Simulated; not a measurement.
# Al2LaHg3, PBEsol with spin-orbit coupling: a self-consistent calculation at fixed positions

Program: an electronic-structure code (development build), plane waves with its own PAW datasets. The cell is a known structure type with other elements put in, at an estimated volume. It was generated, and needn't be a real material.

## Input

Lengths are in Å, energies in eV and positions fractional. Keys for the starting density, mixing and convergence are left out.

```yaml
crystal:
  lattice:
    - [2.893527, 5.011735, 0.0]
    - [-2.893527, 5.011735, 0.0]
    - [0.0, 0.0, 4.701397]
  atoms:
    - { symbol: Al, position: [0.3333, 0.3334, 0.0] }
    - { symbol: Al, position: [0.6666, 0.6667, 0.0] }
    - { symbol: La, position: [0.0, 0.0, 0.0] }
    - { symbol: Hg, position: [0.5, 0.5, 0.5] }
    - { symbol: Hg, position: [0.5, 0.0, 0.5] }
    - { symbol: Hg, position: [0.0, 0.5, 0.5] }
kpoints:
  mp_grid: { grid: [4, 4, 4], shift: [0.0, 0.0, 0.5] }
magnetization:
  noncollinear: true
  spin_orbit: true
scf:
  occupations: { method: fermi_dirac }
hamiltonian:
  pseudopotentials: { kind: paw_fr }
  xc: pbesol
basis:
  ecutwfc: 420
```

## Result

- Free energy: -48340.4310 eV per cell, -8056.7385 eV per atom (its zero depends on the PAW datasets)
- Energy extrapolated to zero smearing: -48340.3591 eV per cell
- Valence electrons: 77
- k-points at the start of the run: 14
- Spin: spinor wavefunctions, with every site's spin moment under 0.01 μB

Electrons near each atom are the smooth valence density's integral over a sphere (radii in Å: Al 1.40, La 1.40, Hg 1.40). The spheres may overlap, only waves up to 11 Å⁻¹ are summed, and the values aren't ionic charges.

| Atom | Electrons |
|---|---|
| Al 1 | 1.94 |
| Al 2 | 1.94 |
| La 3 | 8.17 |
| Hg 4 | 18.71 |
| Hg 5 | 18.71 |
| Hg 6 | 18.71 |

Long-wave Fourier components of the smooth valence density, as its integral over the cell times exp(-iG·r), in electrons:

| h k l | d, Å | Re | Im |
|---|---|---|---|
| 1 0 0 | 5.012 | -11.0 | 0.00 |
| 0 1 0 | 5.012 | -11.0 | 0.00 |
| 1 1 0 | 5.012 | -11.0 | 0.00 |
| 0 0 1 | 4.701 | -38.8 | 0.00 |
| 1 0 1 | 3.429 | 17.9 | 0.00 |
| 1 0 -1 | 3.429 | 17.9 | 0.00 |
| 0 1 1 | 3.429 | 17.9 | 0.00 |
| 0 1 -1 | 3.429 | 17.9 | 0.00 |
| 1 1 1 | 3.429 | 17.9 | 0.00 |
| 1 1 -1 | 3.429 | 17.9 | 0.00 |
| 1 -1 0 | 2.893 | -7.75 | 0.00 |
| 2 1 0 | 2.893 | -7.75 | 0.00 |
| 1 2 0 | 2.893 | -7.75 | 0.00 |
| 2 0 0 | 2.506 | 34.0 | 0.00 |

This state isn't known to be the ground state.
